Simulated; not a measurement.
# Yb4Cd2Sb4, PBE: a self-consistent calculation at fixed positions

Program: an electronic-structure code (development build), plane waves with its own PAW datasets. The cell is disordered. It was generated, and needn't be a real material.

## Input

Lengths are in Å, energies in eV and positions fractional. Keys for the starting density, mixing and convergence are left out.

```yaml
crystal:
  lattice:
    - [8.050899, -0.198255, 0.293471]
    - [-0.667978, 6.752806, 0.795644]
    - [-0.096057, 2.117221, 6.365612]
  atoms:
    - { symbol: Yb, position: [0.805282, 0.443856, 0.452784] }
    - { symbol: Yb, position: [0.561624, 0.085933, 0.280111] }
    - { symbol: Yb, position: [0.152113, 0.256325, 0.300391] }
    - { symbol: Yb, position: [0.182424, 0.792453, 0.231161] }
    - { symbol: Cd, position: [0.418786, 0.448745, 0.563186] }
    - { symbol: Cd, position: [0.338582, 0.95676, 0.733481] }
    - { symbol: Sb, position: [0.568262, 0.735714, 0.077779] }
    - { symbol: Sb, position: [0.966781, 0.944452, 0.790129] }
    - { symbol: Sb, position: [0.77105, 0.51448, 0.898804] }
    - { symbol: Sb, position: [0.101977, 0.453176, 0.775378] }
kpoints:
  mp_grid: { grid: [3, 3, 3], shift: [0.5, 0.5, 0.5] }
magnetization:
  spin_polarized: false
scf:
  occupations: { method: fermi_dirac }
  lower_state_search: "off"
hamiltonian:
  pseudopotentials: { kind: paw }
  xc: pbe
basis:
  ecutwfc: 420
```

## Result

- Free energy: -97628.4101 eV per cell, -9762.8410 eV per atom (its zero depends on the PAW datasets)
- Energy extrapolated to zero smearing: -97628.2151 eV per cell
- Valence electrons: 196
- k-points at the start of the run: 14
- Spin: not polarised

Electrons near each atom are the smooth valence density's integral over a sphere (radii in Å: Yb 1.40, Cd 1.40, Sb 1.40). The spheres may overlap, only waves up to 11 Å⁻¹ are summed, and the values aren't ionic charges.

| Atom | Electrons |
|---|---|
| Yb 1 | 22.00 |
| Yb 2 | 21.97 |
| Yb 3 | 22.00 |
| Yb 4 | 22.01 |
| Cd 5 | 18.71 |
| Cd 6 | 18.72 |
| Sb 7 | 13.09 |
| Sb 8 | 13.03 |
| Sb 9 | 13.11 |
| Sb 10 | 13.08 |

Long-wave Fourier components of the smooth valence density, as its integral over the cell times exp(-iG·r), in electrons:

| h k l | d, Å | Re | Im |
|---|---|---|---|
| 1 0 0 | 7.983 | -3.46 | -20.4 |
| 0 1 0 | 6.131 | -11.0 | -5.28 |
| 0 0 1 | 6.062 | -19.9 | -17.1 |
| 0 1 1 | 5.701 | 9.61 | 21.6 |
| 1 -1 0 | 5.217 | -18.5 | -21.3 |
| 1 0 1 | 4.998 | 1.48 | 15.5 |
| 1 -1 -1 | 4.780 | -3.56 | -9.99 |
| 1 0 -1 | 4.674 | 8.34 | -3.22 |
| 1 1 0 | 4.572 | -9.87 | -27.6 |
| 1 1 1 | 4.511 | 0.45 | 0.23 |
| 2 0 0 | 3.992 | -8.84 | -16.9 |
| 0 1 -1 | 3.607 | 26.8 | 40.8 |
| 2 -1 0 | 3.575 | 25.2 | -8.85 |
| 1 -1 1 | 3.448 | 6.18 | 24.7 |

This state isn't known to be the ground state.
